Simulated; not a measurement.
# P4BrO5Cs, a composed functional: a self-consistent calculation at fixed positions

Program: an electronic-structure code (development build), plane waves with its own PAW datasets. The cell is a crystal's, with a point defect. It was generated, and needn't be a real material.

## Input

Lengths are in Å, energies in eV and positions fractional. Keys for the starting density, mixing and convergence are left out.

```yaml
crystal:
  lattice:
    - [2.580263, 4.387269, 0.095954]
    - [-2.714261, 4.464633, 0.08741]
    - [0.01457, 0.180534, 8.968046]
  atoms:
    - { symbol: P, position: [0.376718, 0.285883, 0.203327] }
    - { symbol: P, position: [0.66156, 0.646655, 0.208031] }
    - { symbol: P, position: [0.310718, 0.33844, 0.794633] }
    - { symbol: P, position: [0.649655, 0.676185, 0.791727] }
    - { symbol: Br, position: [0.999371, 0.992787, 0.004301] }
    - { symbol: O, position: [0.522888, 0.517126, 0.308742] }
    - { symbol: O, position: [0.471873, 0.995421, 0.321794] }
    - { symbol: O, position: [0.030867, 0.497229, 0.313218] }
    - { symbol: O, position: [0.013961, 0.532793, 0.673098] }
    - { symbol: O, position: [0.482092, 0.035449, 0.693572] }
    - { symbol: Cs, position: [0.021794, 0.995332, 0.485806] }
kpoints:
  mp_grid: { grid: [4, 4, 2], shift: [0.0, 0.0, 0.5] }
magnetization:
  spin_polarized: false
scf:
  occupations: { method: gaussian, width: 0.0122 }
  lower_state_search: "off"
hamiltonian:
  pseudopotentials: { kind: paw }
  xc:
    exchange: { pbe: { weight: 1.0, kappa: 0.633, mu: 0.1473 } }
    correlation: { pbe: { weight: 1.0, beta: 0.0416 } }
basis:
  ecutwfc: 420
```

## Result

- Free energy: -14152.4303 eV per cell, -1286.5846 eV per atom (its zero depends on the PAW datasets)
- Energy extrapolated to zero smearing: -14152.4303 eV per cell
- Valence electrons: 66
- k-points at the start of the run: 16
- Spin: not polarised

Electrons near each atom are the smooth valence density's integral over a sphere (radii in Å: P 1.39, Br 1.40, O 0.95, Cs 1.40). The spheres may overlap, only waves up to 11 Å⁻¹ are summed, and the values aren't ionic charges.

| Atom | Electrons |
|---|---|
| P 1 | 5.17 |
| P 2 | 6.26 |
| P 3 | 5.28 |
| P 4 | 4.43 |
| Br 5 | 5.96 |
| O 6 | 5.94 |
| O 7 | 5.72 |
| O 8 | 5.63 |
| O 9 | 5.65 |
| O 10 | 5.74 |
| Cs 11 | 6.73 |

Long-wave Fourier components of the smooth valence density, as its integral over the cell times exp(-iG·r), in electrons:

| h k l | d, Å | Re | Im |
|---|---|---|---|
| 0 0 1 | 8.962 | -8.21 | -6.20 |
| 0 1 0 | 4.602 | -0.52 | 0.61 |
| 1 0 0 | 4.483 | -1.56 | -2.82 |
| 0 0 2 | 4.481 | -17.4 | 4.35 |
| 1 1 0 | 4.422 | -11.1 | -0.18 |
| 0 1 1 | 4.124 | 0.54 | 3.65 |
| 0 1 -1 | 4.065 | 0.20 | -4.49 |
| 1 0 1 | 4.049 | -0.10 | 5.91 |
| 1 1 1 | 4.031 | 1.32 | -5.05 |
| 1 0 -1 | 3.971 | -1.08 | -2.76 |
| 1 1 -1 | 3.903 | 7.67 | 5.70 |
| 0 1 2 | 3.239 | 12.0 | -1.62 |
| 1 1 2 | 3.214 | 20.3 | 2.94 |
| 1 0 2 | 3.208 | 14.3 | -2.69 |

This state isn't known to be the ground state.
